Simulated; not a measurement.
# O6Cr2, PBE +U: a self-consistent calculation at fixed positions

Program: an electronic-structure code (development build), plane waves with its own PAW datasets. The cell matches entry 2106443 of the Crystallography Open Database, at 1.012 times its volume per atom.

## Input

Lengths are in Å, energies in eV and positions fractional. Keys for the starting density, mixing and convergence are left out.

```yaml
crystal:
  lattice:
    - [4.808581, 0.0, 0.0]
    - [2.40429, -4.295994, 0.0]
    - [0.0, 0.0, -5.766482]
  atoms:
    - { symbol: O, position: [0.7206, 0.2156, 0.75] }
    - { symbol: O, position: [0.9362, 0.7844, 0.25] }
    - { symbol: O, position: [0.6159, 0.0, 0.0] }
    - { symbol: O, position: [0.6159, 0.0, 0.5] }
    - { symbol: O, position: [0.3568, 0.5354, 0.75] }
    - { symbol: O, position: [0.8922, 0.4646, 0.25] }
    - { symbol: Cr, position: [0.40324, 0.19352, 0.75], spin: 3.0 }
    - { symbol: Cr, position: [0.59676, 0.80648, 0.25], spin: 3.0 }
kpoints:
  mp_grid: { grid: [4, 4, 3], shift: [0.0, 0.0, 0.5] }
magnetization:
  spin_polarized: true
scf:
  occupations: { method: fermi_dirac }
hamiltonian:
  pseudopotentials: { kind: paw }
  xc: pbe
  hubbard:
    projectors: all-electron-ortho-atomic
    sites: [{ species: Cr, l: d, u_eff: 5.97 }]
basis:
  ecutwfc: 420
```

## Result

- Free energy: -10133.8915 eV per cell, -1266.7364 eV per atom (its zero depends on the PAW datasets)
- Energy extrapolated to zero smearing: -10133.8714 eV per cell
- Valence electrons: 64
- k-points at the start of the run: 14
- Spin: collinear
- Total spin moment of the cell: about 4.1 μB

Electrons near each atom are the smooth valence density's integral over a sphere (radii in Å: O 0.95, Cr 1.40). The spheres may overlap, only waves up to 11 Å⁻¹ are summed, and the values aren't ionic charges. The spin moments are the program's own, from other spheres that don't overlap.

| Atom | Electrons | Spin moment, μB |
|---|---|---|
| O 1 | 5.70 | 0.11 |
| O 2 | 5.70 | 0.11 |
| O 3 | 5.79 | -0.15 |
| O 4 | 5.79 | -0.15 |
| O 5 | 5.69 | -0.12 |
| O 6 | 5.69 | -0.12 |
| Cr 7 | 16.54 | 1.46 |
| Cr 8 | 16.54 | 1.46 |

Long-wave Fourier components of the smooth valence density, as its integral over the cell times exp(-iG·r), in electrons:

| h k l | d, Å | Re | Im |
|---|---|---|---|
| 0 1 0 | 4.296 | 10.3 | 0.00 |
| 1 0 0 | 4.196 | -21.1 | 13.4 |
| 1 1 0 | 4.196 | -21.1 | 13.4 |
| 0 1 1 | 3.445 | 25.8 | 0.00 |
| 0 1 -1 | 3.445 | -25.8 | 0.00 |
| 1 0 1 | 3.393 | 15.2 | -11.8 |
| 1 0 -1 | 3.393 | -15.2 | 11.8 |
| 1 1 1 | 3.393 | -15.2 | 11.8 |
| 1 1 -1 | 3.393 | 15.2 | -11.8 |
| 0 0 2 | 2.883 | -25.9 | 0.00 |
| 1 -1 0 | 2.461 | -5.10 | 3.87 |
| 1 2 0 | 2.461 | -5.10 | 3.87 |
| 2 1 0 | 2.404 | 13.1 | -8.82 |
| 0 1 2 | 2.394 | 7.67 | 0.00 |

This state isn't known to be the ground state.
